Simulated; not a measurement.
# Pt3BNd, PBE: a self-consistent calculation at fixed positions

Program: an electronic-structure code (development build), plane waves with its own PAW datasets. The cell is a slab in vacuum. It was generated, and needn't be a real material.

## Input

Lengths are in Å, energies in eV and positions fractional. Keys for the starting density, mixing and convergence are left out.

```yaml
crystal:
  lattice:
    - [4.017828, 0.0, 0.0]
    - [0.101643, 6.404091, 0.0]
    - [0.0, 0.0, 14.983029]
  atoms:
    - { symbol: Pt, position: [0.492603, 0.972176, 0.054825] }
    - { symbol: B, position: [0.476318, 0.33685, 0.170255] }
    - { symbol: Pt, position: [0.515988, 0.431426, 0.040766] }
    - { symbol: Pt, position: [0.993854, 0.226554, 0.13339] }
    - { symbol: Nd, position: [0.002321, 0.727919, 0.13087] }
kpoints:
  mp_grid: { grid: [5, 3, 1], shift: [0.5, 0.0, 0.0] }
magnetization:
  spin_polarized: false
scf:
  occupations: { method: fermi_dirac }
  lower_state_search: "off"
hamiltonian:
  pseudopotentials: { kind: paw }
  xc: pbe
basis:
  ecutwfc: 420
```

## Result

- Free energy: -45052.9807 eV per cell, -9010.5961 eV per atom (its zero depends on the PAW datasets)
- Energy extrapolated to zero smearing: -45052.6200 eV per cell
- Valence electrons: 71
- k-points at the start of the run: 8
- Spin: not polarised

Electrons near each atom are the smooth valence density's integral over a sphere (radii in Å: Pt 1.40, B 1.15, Nd 1.40). The spheres may overlap, only waves up to 11 Å⁻¹ are summed, and the values aren't ionic charges.

| Atom | Electrons |
|---|---|
| Pt 1 | 16.85 |
| B 2 | 2.72 |
| Pt 3 | 16.95 |
| Pt 4 | 17.01 |
| Nd 5 | 11.54 |

Long-wave Fourier components of the smooth valence density, as its integral over the cell times exp(-iG·r), in electrons:

| h k l | d, Å | Re | Im |
|---|---|---|---|
| 0 0 1 | 14.983 | 56.0 | -35.8 |
| 0 0 2 | 7.492 | 23.1 | -49.2 |
| 0 1 0 | 6.404 | 0.72 | -10.7 |
| 0 1 1 | 5.889 | -5.58 | -8.64 |
| 0 1 -1 | 5.889 | 6.93 | -6.48 |
| 0 0 3 | 4.994 | -3.99 | -38.2 |
| 0 1 2 | 4.868 | -7.41 | -3.72 |
| 0 1 -2 | 4.868 | 7.43 | 1.17 |
| 1 0 0 | 4.017 | -6.42 | 0.81 |
| 0 1 3 | 3.938 | -5.51 | -0.54 |
| 0 1 -3 | 3.938 | 2.10 | 5.94 |
| 1 0 1 | 3.880 | -11.1 | -5.78 |
| 1 0 -1 | 3.880 | -11.4 | 7.39 |
| 0 0 4 | 3.746 | -12.7 | -18.3 |

This state isn't known to be the ground state.
